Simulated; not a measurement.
# NaVO3, PBE: a self-consistent calculation at fixed positions

Program: an electronic-structure code (development build), plane waves with its own PAW datasets. The cell is a known structure type with other elements put in, then strained and with its atoms displaced. It was generated, and needn't be a real material.

## Input

Lengths are in Å, energies in eV and positions fractional. Keys for the starting density, mixing and convergence are left out.

```yaml
crystal:
  lattice:
    - [3.758131, 0.040305, 0.016236]
    - [0.040305, 3.758064, 0.045587]
    - [0.016236, 0.045587, 3.754718]
  atoms:
    - { symbol: Na, position: [0.989867, 0.017543, 0.979729] }
    - { symbol: V, position: [0.532287, 0.475419, 0.487067] }
    - { symbol: O, position: [0.48582, 0.446725, 0.977294] }
    - { symbol: O, position: [0.014263, 0.491835, 0.499725] }
    - { symbol: O, position: [0.489429, 0.006856, 0.512709] }
kpoints:
  mp_grid: { grid: [5, 5, 5], shift: [0.0, 0.0, 0.5] }
magnetization:
  spin_polarized: false
scf:
  occupations: { method: fermi_dirac }
  lower_state_search: "off"
hamiltonian:
  pseudopotentials: { kind: paw }
  xc: pbe
basis:
  ecutwfc: 420
```

## Result

- Free energy: -6104.1349 eV per cell, -1220.8270 eV per atom (its zero depends on the PAW datasets)
- Energy extrapolated to zero smearing: -6104.1300 eV per cell
- Valence electrons: 40
- k-points at the start of the run: 63
- Spin: not polarised

Electrons near each atom are the smooth valence density's integral over a sphere (radii in Å: Na 1.40, V 1.40, O 0.95). The spheres may overlap, only waves up to 11 Å⁻¹ are summed, and the values aren't ionic charges.

| Atom | Electrons |
|---|---|
| Na 1 | 8.32 |
| V 2 | 13.86 |
| O 3 | 5.70 |
| O 4 | 5.70 |
| O 5 | 5.71 |

Long-wave Fourier components of the smooth valence density, as the integral over the cell of the density times exp(-iG·r), in electrons:

| h k l | d, Å | Re | Im |
|---|---|---|---|
| 1 0 0 | 3.757 | -6.92 | 1.13 |
| 0 1 0 | 3.757 | -6.77 | -4.39 |
| 0 0 1 | 3.754 | -7.16 | 1.28 |
| 0 1 1 | 2.688 | 9.92 | 0.69 |
| 1 1 0 | 2.685 | 9.29 | 1.09 |
| 1 0 1 | 2.667 | 9.55 | -0.38 |
| 1 0 -1 | 2.645 | 9.23 | -1.31 |
| 1 -1 0 | 2.629 | 8.90 | -2.39 |
| 0 1 -1 | 2.624 | 9.39 | -1.64 |
| 1 1 1 | 2.208 | 9.15 | 1.77 |
| 1 -1 -1 | 2.165 | 9.77 | 1.79 |
| 1 1 -1 | 2.160 | 9.31 | 0.92 |
| 1 -1 1 | 2.142 | 9.35 | 2.67 |
| 2 0 0 | 1.879 | 17.9 | -1.02 |

This state isn't known to be the ground state.
